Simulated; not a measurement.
# F11Hf2VNa, PBE: a self-consistent calculation at fixed positions

Program: an electronic-structure code (development build), plane waves with its own PAW datasets. The cell is disordered. It was generated, and needn't be a real material.

## Input

Lengths are in Å, energies in eV and positions fractional. Keys for the starting density, mixing and convergence are left out.

```yaml
crystal:
  lattice:
    - [6.590069, 0.234848, 0.412659]
    - [0.500318, 5.53534, 0.27408]
    - [0.681088, -0.062778, 6.378183]
  atoms:
    - { symbol: F, position: [0.695918, 0.701226, 0.133925] }
    - { symbol: F, position: [0.655609, 0.963942, 0.932563] }
    - { symbol: Hf, position: [0.022798, 0.090727, 0.746421] }
    - { symbol: Hf, position: [0.252922, 0.577751, 0.991652] }
    - { symbol: V, position: [0.923471, 0.330351, 0.291335] }
    - { symbol: F, position: [0.401092, 0.834791, 0.693573] }
    - { symbol: F, position: [0.41465, 0.121101, 0.074727] }
    - { symbol: F, position: [0.85221, 0.503331, 0.931143] }
    - { symbol: F, position: [0.6268, 0.323828, 0.979209] }
    - { symbol: F, position: [0.836208, 0.846841, 0.425599] }
    - { symbol: F, position: [0.381088, 0.699933, 0.447552] }
    - { symbol: F, position: [0.833959, 0.964686, 0.133125] }
    - { symbol: Na, position: [0.52566, 0.221432, 0.591535] }
    - { symbol: F, position: [0.275989, 0.084754, 0.34868] }
    - { symbol: F, position: [0.641253, 0.630727, 0.670866] }
kpoints:
  mp_grid: { grid: [3, 3, 3], shift: [0.5, 0.5, 0.5] }
magnetization:
  spin_polarized: false
scf:
  occupations: { method: fermi_dirac }
  lower_state_search: "off"
hamiltonian:
  pseudopotentials: { kind: paw }
  xc: pbe
basis:
  ecutwfc: 420
```

## Result

- Free energy: -44706.3398 eV per cell, -2980.4227 eV per atom (its zero depends on the PAW datasets)
- Energy extrapolated to zero smearing: -44706.0402 eV per cell
- Valence electrons: 151
- k-points at the start of the run: 14
- Spin: not polarised

Electrons near each atom are the smooth valence density's integral over a sphere (radii in Å: F 0.96, Hf 1.40, V 1.40, Na 1.40). The spheres may overlap, only waves up to 11 Å⁻¹ are summed, and the values aren't ionic charges.

| Atom | Electrons |
|---|---|
| F 1 | 6.54 |
| F 2 | 6.55 |
| Hf 3 | 23.33 |
| Hf 4 | 23.30 |
| V 5 | 11.35 |
| F 6 | 6.58 |
| F 7 | 6.53 |
| F 8 | 6.54 |
| F 9 | 6.57 |
| F 10 | 6.52 |
| F 11 | 6.53 |
| F 12 | 6.55 |
| Na 13 | 8.19 |
| F 14 | 6.54 |
| F 15 | 6.54 |

Long-wave Fourier components of the smooth valence density, as its integral over the cell times exp(-iG·r), in electrons:

| h k l | d, Å | Re | Im |
|---|---|---|---|
| 1 0 0 | 6.465 | 3.30 | 0.36 |
| 0 0 1 | 6.322 | 24.4 | 12.6 |
| 0 1 0 | 5.517 | 7.41 | -1.18 |
| 1 0 1 | 4.940 | 5.97 | -1.26 |
| 1 1 0 | 4.474 | 12.2 | -7.94 |
| 0 1 1 | 4.215 | -15.5 | 12.4 |
| 1 0 -1 | 4.191 | -4.14 | -4.17 |
| 0 1 -1 | 4.100 | -20.0 | -7.19 |
| 1 -1 0 | 3.965 | 5.88 | 20.6 |
| 1 1 1 | 3.910 | 9.81 | 43.4 |
| 1 -1 1 | 3.486 | -15.0 | 21.1 |
| 1 1 -1 | 3.439 | -9.49 | 2.80 |
| 1 -1 -1 | 3.244 | -8.32 | 1.10 |
| 2 0 0 | 3.233 | -4.32 | 13.3 |

This state isn't known to be the ground state.
